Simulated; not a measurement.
# C4La2B4, a composed functional: a self-consistent calculation at fixed positions

Program: an electronic-structure code (development build), plane waves with its own PAW datasets. The cell is strained, with displaced atoms. It was generated, and needn't be a real material.

## Input

Lengths are in Å, energies in eV and positions fractional. Keys for the starting density, mixing and convergence are left out.

```yaml
crystal:
  lattice:
    - [3.872072, -0.003882, 0.128536]
    - [-0.003882, 3.962202, 0.180939]
    - [0.266493, 0.37514, 7.877331]
  atoms:
    - { symbol: C, position: [0.176322, 0.510005, 0.25445] }
    - { symbol: C, position: [0.534011, 0.833201, 0.750114] }
    - { symbol: C, position: [0.842171, 0.465954, 0.266615] }
    - { symbol: C, position: [0.463243, 0.225337, 0.767761] }
    - { symbol: La, position: [0.998927, 0.00929, 0.012208] }
    - { symbol: La, position: [0.967602, 0.974531, 0.489823] }
    - { symbol: B, position: [0.446217, 0.225829, 0.272415] }
    - { symbol: B, position: [0.226887, 0.532877, 0.758452] }
    - { symbol: B, position: [0.532324, 0.773192, 0.243419] }
    - { symbol: B, position: [0.738634, 0.481875, 0.752694] }
kpoints:
  mp_grid: { grid: [3, 3, 2], shift: [0, 0, 0] }
magnetization:
  spin_polarized: false
scf:
  occupations: { method: fermi_dirac }
hamiltonian:
  pseudopotentials: { kind: paw }
  xc:
    exchange: pbe
    correlation: pbe
    exx: { coeff: 0.32, omega: 0.257 }
basis:
  ecutwfc: 420
```

## Result

The hybrid ran on the mesh above. Its free energy and density were then corrected to a 5×5×3 mesh, by adding the change that a PBE run showed between the two meshes.

- Free energy: -14138.9234 eV per cell, -1413.8923 eV per atom (its zero depends on the PAW datasets)
- Valence electrons: 50
- k-points at the start of the run: 10
- Spin: not polarised

Electrons near each atom are the smooth valence density's integral over a sphere (radii in Å: C 1.06, La 1.40, B 1.15). The spheres may overlap, only waves up to 11 Å⁻¹ are summed, and the values aren't ionic charges.

| Atom | Electrons |
|---|---|
| C 1 | 4.63 |
| C 2 | 4.12 |
| C 3 | 4.47 |
| C 4 | 4.36 |
| La 5 | 8.25 |
| La 6 | 8.30 |
| B 7 | 3.32 |
| B 8 | 3.43 |
| B 9 | 3.17 |
| B 10 | 3.64 |

Long-wave Fourier components of the smooth valence density, as its integral over the cell times exp(-iG·r), in electrons:

| h k l | d, Å | Re | Im |
|---|---|---|---|
| 0 0 1 | 7.839 | -0.17 | -1.26 |
| 0 1 0 | 3.949 | 4.53 | -0.01 |
| 0 0 2 | 3.919 | -7.55 | 1.96 |
| 1 0 0 | 3.865 | 4.99 | 0.77 |
| 0 1 1 | 3.667 | 0.07 | 1.30 |
| 1 0 1 | 3.563 | -0.53 | -6.44 |
| 0 1 -1 | 3.402 | 0.46 | -3.29 |
| 1 0 -1 | 3.378 | 0.07 | 3.87 |
| 0 1 2 | 2.921 | 13.8 | 0.02 |
| 1 0 2 | 2.849 | 11.5 | 0.59 |
| 1 -1 0 | 2.772 | 3.33 | 0.57 |
| 1 1 0 | 2.753 | 1.74 | 1.35 |
| 1 1 1 | 2.694 | -0.15 | -0.93 |
| 1 0 -2 | 2.664 | 10.1 | 1.37 |

This state isn't known to be the ground state.
